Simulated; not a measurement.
# Sn2Ti2Pt2, PBE: a self-consistent calculation at fixed positions

Program: an electronic-structure code (development build), plane waves with its own PAW datasets. The cell is disordered. It was generated, and needn't be a real material.

## Input

Lengths are in Å, energies in eV and positions fractional. Keys for the starting density, mixing and convergence are left out.

```yaml
crystal:
  lattice:
    - [4.647517, 0.621114, -1.131159]
    - [0.238419, 5.568653, 0.572243]
    - [-0.725371, 0.135532, 4.756562]
  atoms:
    - { symbol: Sn, position: [0.559277, 0.958477, 0.177584] }
    - { symbol: Sn, position: [0.430229, 0.290976, 0.720094] }
    - { symbol: Ti, position: [0.062296, 0.111419, 0.25842] }
    - { symbol: Ti, position: [0.044717, 0.825369, 0.807834] }
    - { symbol: Pt, position: [0.501423, 0.721884, 0.638054] }
    - { symbol: Pt, position: [0.794053, 0.512694, 0.349481] }
kpoints:
  mp_grid: { grid: [4, 4, 4], shift: [0.5, 0.0, 0.0] }
magnetization:
  spin_polarized: false
scf:
  occupations: { method: fermi_dirac }
  lower_state_search: "off"
hamiltonian:
  pseudopotentials: { kind: paw }
  xc: pbe
basis:
  ecutwfc: 420
```

## Result

- Free energy: -42092.1779 eV per cell, -7015.3630 eV per atom (its zero depends on the PAW datasets)
- Energy extrapolated to zero smearing: -42092.0690 eV per cell
- Valence electrons: 88
- k-points at the start of the run: 32
- Spin: not polarised

Electrons near each atom are the smooth valence density's integral over a sphere (radii in Å: Sn 1.40, Ti 1.40, Pt 1.40). The spheres may overlap, only waves up to 11 Å⁻¹ are summed, and the values aren't ionic charges.

| Atom | Electrons |
|---|---|
| Sn 1 | 12.87 |
| Sn 2 | 12.50 |
| Ti 3 | 11.12 |
| Ti 4 | 10.84 |
| Pt 5 | 17.28 |
| Pt 6 | 17.05 |

Long-wave Fourier components of the smooth valence density, as the integral over the cell of the density times exp(-iG·r), in electrons:

| h k l | d, Å | Re | Im |
|---|---|---|---|
| 0 1 0 | 5.440 | 2.61 | 10.6 |
| 0 0 1 | 4.382 | -12.0 | -0.50 |
| 1 0 0 | 4.378 | -12.1 | 6.96 |
| 1 0 -1 | 3.992 | -10.1 | 8.10 |
| 1 1 0 | 3.819 | -3.94 | -15.9 |
| 0 1 1 | 3.787 | 4.67 | -8.01 |
| 1 1 -1 | 3.240 | 18.9 | 2.59 |
| 1 -1 -1 | 3.198 | -6.57 | -9.20 |
| 0 1 -1 | 3.131 | 21.7 | 1.80 |
| 1 -1 0 | 3.110 | 7.06 | -6.61 |
| 0 2 0 | 2.720 | -2.15 | 1.20 |
| 1 0 1 | 2.619 | 16.5 | -13.9 |
| 1 1 1 | 2.617 | -16.8 | 22.2 |
| 1 2 0 | 2.560 | 9.11 | 9.56 |

This state isn't known to be the ground state.
